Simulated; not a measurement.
# S6Sn2Cu4, PBE: a self-consistent calculation at fixed positions

Program: an electronic-structure code (development build), plane waves with its own PAW datasets. The cell is a known structure type with other elements put in, then strained and with its atoms displaced. It was generated, and needn't be a real material.

## Input

Lengths are in Å, energies in eV and positions fractional. Keys for the starting density, mixing and convergence are left out.

```yaml
crystal:
  lattice:
    - [3.413387, 6.047139, -0.05278]
    - [3.253972, -5.954963, -0.064359]
    - [2.29503, 0.0239, -6.190635]
  atoms:
    - { symbol: S, position: [0.722977, 0.223096, 0.998108] }
    - { symbol: S, position: [0.225919, 0.742274, 0.559111] }
    - { symbol: Sn, position: [0.465762, 0.320027, 0.891946] }
    - { symbol: Sn, position: [0.260238, 0.471051, 0.410037] }
    - { symbol: S, position: [0.084751, 0.904262, 0.020103] }
    - { symbol: S, position: [0.900246, 0.074861, 0.514734] }
    - { symbol: Cu, position: [0.798943, 0.976776, 0.910687] }
    - { symbol: Cu, position: [0.971038, 0.839382, 0.371839] }
    - { symbol: Cu, position: [0.619344, 0.13621, 0.388058] }
    - { symbol: Cu, position: [0.141031, 0.656882, 0.916525] }
    - { symbol: S, position: [0.424326, 0.56649, 0.02408] }
    - { symbol: S, position: [0.53793, 0.407575, 0.511171] }
kpoints:
  mp_grid: { grid: [3, 4, 3], shift: [0.0, 0.5, 0.5] }
magnetization:
  spin_polarized: false
scf:
  occupations: { method: fermi_dirac, width: 0.0312 }
  lower_state_search: "off"
hamiltonian:
  pseudopotentials: { kind: paw }
  xc: pbe
basis:
  ecutwfc: 420
```

## Result

- Free energy: -43962.9649 eV per cell, -3663.5804 eV per atom (its zero depends on the PAW datasets)
- Energy extrapolated to zero smearing: -43962.9649 eV per cell
- Valence electrons: 140
- k-points at the start of the run: 18
- Spin: not polarised

Electrons near each atom are the smooth valence density's integral over a sphere (radii in Å: S 1.32, Sn 1.40, Cu 1.40). The spheres may overlap, only waves up to 11 Å⁻¹ are summed, and the values aren't ionic charges.

| Atom | Electrons |
|---|---|
| S 1 | 5.49 |
| S 2 | 5.44 |
| Sn 3 | 12.63 |
| Sn 4 | 12.51 |
| S 5 | 5.57 |
| S 6 | 5.48 |
| Cu 7 | 18.61 |
| Cu 8 | 18.61 |
| Cu 9 | 18.41 |
| Cu 10 | 18.71 |
| S 11 | 5.66 |
| S 12 | 5.47 |

Long-wave Fourier components of the smooth valence density, as its integral over the cell times exp(-iG·r), in electrons:

| h k l | d, Å | Re | Im |
|---|---|---|---|
| 0 0 1 | 6.149 | 4.00 | -3.53 |
| 1 -1 0 | 5.999 | -4.51 | 0.95 |
| 1 0 0 | 5.575 | 7.82 | 3.54 |
| 0 1 0 | 5.457 | 12.7 | 6.06 |
| 1 0 1 | 5.023 | 7.01 | -2.45 |
| 0 1 1 | 4.945 | -4.64 | 1.80 |
| 1 -1 -1 | 4.300 | 5.24 | 6.26 |
| 1 -1 1 | 4.288 | -7.77 | 4.25 |
| 1 0 -1 | 3.589 | -0.37 | 0.07 |
| 0 1 -1 | 3.554 | -1.12 | 14.3 |
| 2 -1 0 | 3.403 | 1.03 | 5.53 |
| 1 -2 0 | 3.323 | 0.85 | -1.19 |
| 1 1 1 | 3.296 | 8.01 | 4.22 |
| 2 -1 1 | 3.263 | -76.3 | -15.8 |

This state isn't known to be the ground state.
